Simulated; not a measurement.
# CBH2, a composed functional: a self-consistent calculation at fixed positions

Program: an electronic-structure code (development build), plane waves with its own PAW datasets. The system is an isolated atom, molecule or cluster in a periodic box.

## Input

Lengths are in Å, energies in eV and positions fractional. Keys for the starting density, mixing and convergence are left out.

```yaml
crystal:
  lattice:
    - [8.661621, 0.0, 0.0]
    - [0.0, 9.338073, 0.0]
    - [0.0, 0.0, 11.453875]
  atoms:
    - { symbol: C, position: [0.502185266, 0.457916321, 0.412781349], spin: 1.0 }
    - { symbol: B, position: [0.486325727, 0.443204699, 0.527430655] }
    - { symbol: H, position: [0.532205544, 0.556795301, 0.370440156] }
    - { symbol: H, position: [0.467794456, 0.45082979, 0.629559844] }
kpoints:
  mp_grid: { grid: [1, 1, 1], shift: [0, 0, 0] }
magnetization:
  spin_polarized: true
scf:
  occupations: { method: fermi_dirac, width: 0.0216 }
hamiltonian:
  pseudopotentials: { kind: paw }
  xc: { exchange: pbesol, correlation: pbesol, exx: { coeff: 0.11 } }
basis:
  ecutwfc: 420
```

## Result

- Free energy: -426.6129 eV per cell, -106.6532 eV per atom (its zero depends on the PAW datasets)
- Valence electrons: 9
- k-points at the start of the run: 1
- Spin: collinear
- Total spin moment of the cell: about 1.0 μB

Electrons near each atom are the smooth valence density's integral over a sphere (radii in Å: C 1.06, B 1.15, H 0.66). The spheres may overlap, only waves up to 11 Å⁻¹ are summed, and the values aren't ionic charges. The spin moments are the program's own, from other spheres that don't overlap.

| Atom | Electrons | Spin moment, μB |
|---|---|---|
| C 1 | 4.10 | 0.12 |
| B 2 | 3.40 | 0.04 |
| H 3 | 0.85 | -0.01 |
| H 4 | 0.76 | -0.01 |

Long-wave Fourier components of the smooth valence density, as its integral over the cell times exp(-iG·r), in electrons:

| h k l | d, Å | Re | Im |
|---|---|---|---|
| 0 0 1 | 11.454 | -7.39 | -1.62 |
| 0 1 0 | 9.338 | -8.01 | -1.98 |
| 1 0 0 | 8.662 | -8.28 | -0.23 |
| 0 1 1 | 7.238 | 6.55 | 3.16 |
| 0 1 -1 | 7.238 | 6.60 | 0.23 |
| 1 0 1 | 6.909 | 7.07 | 1.71 |
| 1 0 -1 | 6.909 | 6.53 | -1.32 |
| 1 1 0 | 6.350 | 7.16 | 1.98 |
| 1 -1 0 | 6.350 | 7.62 | -1.63 |
| 0 0 2 | 5.727 | 3.69 | 2.35 |
| 1 1 1 | 5.554 | -6.11 | -3.08 |
| 1 1 -1 | 5.554 | -5.65 | -0.32 |
| 1 -1 1 | 5.554 | -6.51 | 0.04 |
| 1 -1 -1 | 5.554 | -5.97 | 2.77 |

This state isn't known to be the ground state.
